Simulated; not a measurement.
# Tl2Tb2, r2SCAN: a self-consistent calculation at fixed positions

Program: an electronic-structure code (development build), plane waves with its own PAW datasets. The cell is a known structure type with other elements put in, at an estimated volume. It was generated, and needn't be a real material.

## Input

Lengths are in Å, energies in eV and positions fractional. Keys for the starting density, mixing and convergence are left out.

```yaml
crystal:
  lattice:
    - [3.76617697, 3.76617697, 0.0]
    - [3.76617697, -3.76617697, 0.0]
    - [0.0, 0.0, 3.76617697]
  atoms:
    - { symbol: Tl, position: [0.0, 0.5, 0.5] }
    - { symbol: Tl, position: [0.5, 0.0, 0.5] }
    - { symbol: Tb, position: [0.0, 0.0, 0.0], spin: 6.0 }
    - { symbol: Tb, position: [0.5, 0.5, 0.0], spin: 6.0 }
kpoints:
  mp_grid: { grid: [4, 4, 5], shift: [0.0, 0.0, 0.5] }
magnetization:
  spin_polarized: true
scf:
  occupations: { method: fermi_dirac, width: 0.0312 }
hamiltonian:
  pseudopotentials: { kind: paw }
  xc: r2scan
basis:
  ecutwfc: 500
```

## Result

- Free energy: -42832.8722 eV per cell, -10708.2180 eV per atom (its zero depends on the PAW datasets)
- Energy extrapolated to zero smearing: -42832.8665 eV per cell
- Valence electrons: 64
- k-points at the start of the run: 42 (the crystal's symmetry wasn't imposed)
- Spin: collinear
- Total spin moment of the cell: about 12.6 μB

Electrons near each atom are the smooth valence density's integral over a sphere (radii in Å: Tl 1.40, Tb 1.40). The spheres may overlap, only waves up to 11 Å⁻¹ are summed, and the values aren't ionic charges. The spin moments are the program's own, from other spheres that don't overlap.

| Atom | Electrons | Spin moment, μB |
|---|---|---|
| Tl 1 | 11.45 | -0.02 |
| Tl 2 | 11.45 | -0.02 |
| Tb 3 | 16.70 | 6.12 |
| Tb 4 | 16.70 | 6.12 |

Long-wave Fourier components of the smooth valence density, as its integral over the cell times exp(-iG·r), in electrons:

| h k l | d, Å | Re | Im |
|---|---|---|---|
| 1 1 0 | 3.766 | 9.58 | 0.00 |
| 0 0 1 | 3.766 | 9.56 | 0.00 |
| 1 -1 0 | 3.766 | 9.58 | 0.00 |
| 0 2 0 | 2.663 | 32.8 | 0.00 |
| 1 1 1 | 2.663 | 32.7 | 0.00 |
| 1 1 -1 | 2.663 | 32.7 | 0.00 |
| 1 -1 1 | 2.663 | 32.7 | 0.00 |
| 1 -1 -1 | 2.663 | 32.7 | 0.00 |
| 2 0 0 | 2.663 | 32.7 | 0.00 |
| 0 2 1 | 2.174 | 8.37 | 0.00 |
| 0 2 -1 | 2.174 | 8.37 | 0.00 |
| 2 0 1 | 2.174 | 8.39 | 0.00 |
| 2 0 -1 | 2.174 | 8.39 | 0.00 |
| 2 2 0 | 1.883 | 20.8 | 0.00 |

This state isn't known to be the ground state. An open f shell has many self-consistent states, and a run often ends in a higher one.
